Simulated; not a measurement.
# NbBeF6, PBEsol: a self-consistent calculation at fixed positions

Program: an electronic-structure code (development build), plane waves with its own PAW datasets. The cell is a known structure type with other elements put in, then strained and with its atoms displaced. It was generated, and needn't be a real material.

## Input

Lengths are in Å, energies in eV and positions fractional. Keys for the starting density, mixing and convergence are left out.

```yaml
crystal:
  lattice:
    - [0.167855, 5.37357, -0.053729]
    - [5.409512, 0.167855, 0.34575]
    - [2.524918, 2.811701, -4.165039]
  atoms:
    - { symbol: Nb, position: [0.00458, 0.991751, 0.005547] }
    - { symbol: Be, position: [0.501496, 0.501981, 0.992246] }
    - { symbol: F, position: [0.251638, 0.240898, 0.988548] }
    - { symbol: F, position: [0.251785, 0.767846, 0.98267] }
    - { symbol: F, position: [0.758719, 0.757239, 0.010785] }
    - { symbol: F, position: [0.753346, 0.241969, 0.997265] }
    - { symbol: F, position: [0.220353, 0.215858, 0.562435] }
    - { symbol: F, position: [0.790232, 0.778235, 0.43463] }
kpoints:
  mp_grid: { grid: [4, 4, 4], shift: [0.0, 0.0, 0.0] }
magnetization:
  spin_polarized: false
scf:
  occupations: { method: fermi_dirac }
  lower_state_search: "off"
hamiltonian:
  pseudopotentials: { kind: paw }
  xc: pbesol
basis:
  ecutwfc: 420
```

## Result

- Free energy: -9391.2343 eV per cell, -1173.9043 eV per atom (its zero depends on the PAW datasets)
- Energy extrapolated to zero smearing: -9391.1174 eV per cell
- Valence electrons: 57
- k-points at the start of the run: 36
- Spin: not polarised

Electrons near each atom are the smooth valence density's integral over a sphere (radii in Å: Nb 1.40, Be 1.31, F 0.96). The spheres may overlap, only waves up to 11 Å⁻¹ are summed, and the values aren't ionic charges.

| Atom | Electrons |
|---|---|
| Nb 1 | 13.24 |
| Be 2 | 1.34 |
| F 3 | 6.76 |
| F 4 | 6.87 |
| F 5 | 6.76 |
| F 6 | 6.79 |
| F 7 | 6.73 |
| F 8 | 6.76 |

Long-wave Fourier components of the smooth valence density, as its integral over the cell times exp(-iG·r), in electrons:

| h k l | d, Å | Re | Im |
|---|---|---|---|
| 0 1 0 | 4.832 | 12.9 | 0.43 |
| 1 0 1 | 4.600 | 12.6 | -0.59 |
| 1 0 0 | 4.496 | 11.5 | -0.35 |
| 0 1 1 | 4.313 | 12.7 | 0.22 |
| 0 0 1 | 4.284 | 22.8 | 0.43 |
| 1 1 1 | 3.923 | 21.2 | 0.35 |
| 1 -1 0 | 3.679 | 20.5 | -1.91 |
| 1 1 0 | 3.005 | -3.12 | 0.09 |
| 1 -1 1 | 2.946 | -3.19 | -1.56 |
| 1 1 2 | 2.793 | -3.18 | 0.75 |
| 0 2 1 | 2.685 | -3.99 | 0.76 |
| 2 0 1 | 2.682 | -4.10 | -0.82 |
| 0 1 -1 | 2.664 | 1.02 | 0.34 |
| 1 -1 -1 | 2.659 | -3.30 | 0.37 |

This state isn't known to be the ground state.
